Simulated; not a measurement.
# AuZn2Cu, a composed functional: a self-consistent calculation at fixed positions

Program: an electronic-structure code (development build), plane waves with its own PAW datasets. The cell matches entry 1510117 of the Crystallography Open Database, at 1.040 times its volume per atom.

## Input

Lengths are in Å, energies in eV and positions fractional. Keys for the starting density, mixing and convergence are left out.

```yaml
crystal:
  lattice:
    - [0.0, 3.095235, 3.095235]
    - [3.095235, 0.0, 3.095235]
    - [3.095235, 3.095235, 0.0]
  atoms:
    - { symbol: Au, position: [0.0, 0.0, 0.0] }
    - { symbol: Zn, position: [0.25, 0.25, 0.25] }
    - { symbol: Zn, position: [0.75, 0.75, 0.75] }
    - { symbol: Cu, position: [0.5, 0.5, 0.5], spin: 1.0 }
kpoints:
  mp_grid: { grid: [3, 3, 3], shift: [0, 0, 0] }
magnetization:
  spin_polarized: true
scf:
  occupations: { method: gaussian, width: 0.1084 }
hamiltonian:
  pseudopotentials: { kind: paw }
  xc:
    exchange: pbe
    correlation: pbe
    exx: [{ coeff: 0.231, omega: 0.881 }, { coeff: 0.079 }]
basis:
  ecutwfc: 420
```

## Result

The hybrid ran on the mesh above. Its free energy and density were then corrected to a 5×5×5 mesh, by adding the change that a PBE run showed between the two meshes.

- Free energy: -26413.6078 eV per cell, -6603.4020 eV per atom (its zero depends on the PAW datasets)
- Valence electrons: 62
- k-points at the start of the run: 4
- Spin: collinear
- Total spin moment of the cell: about 0.3 μB

Electrons near each atom are the smooth valence density's integral over a sphere (radii in Å: Au 1.40, Zn 1.40, Cu 1.40). The spheres may overlap, only waves up to 11 Å⁻¹ are summed, and the values aren't ionic charges. The spin moments are the program's own, from other spheres that don't overlap.

| Atom | Electrons | Spin moment, μB |
|---|---|---|
| Au 1 | 17.93 | 0.03 |
| Zn 2 | 11.32 | 0.04 |
| Zn 3 | 11.32 | 0.04 |
| Cu 4 | 18.42 | 0.04 |

Long-wave Fourier components of the smooth valence density, as its integral over the cell times exp(-iG·r), in electrons:

| h k l | d, Å | Re | Im |
|---|---|---|---|
| 0 0 1 | 3.574 | -2.25 | 0.00 |
| 0 1 0 | 3.574 | -2.25 | 0.00 |
| 1 0 0 | 3.574 | -2.25 | 0.00 |
| 1 1 1 | 3.574 | -2.25 | 0.00 |
| 0 1 1 | 3.095 | 9.68 | 0.00 |
| 1 0 1 | 3.095 | 9.68 | 0.00 |
| 1 1 0 | 3.095 | 9.68 | 0.00 |
| 0 1 -1 | 2.189 | 34.0 | 0.00 |
| 1 0 -1 | 2.189 | 34.0 | 0.00 |
| 1 1 2 | 2.189 | 34.0 | 0.00 |
| 1 2 1 | 2.189 | 34.0 | 0.00 |
| 1 -1 0 | 2.189 | 34.0 | 0.00 |
| 2 1 1 | 2.189 | 34.0 | 0.00 |
| 0 1 2 | 1.867 | -4.61 | 0.00 |

This state isn't known to be the ground state.
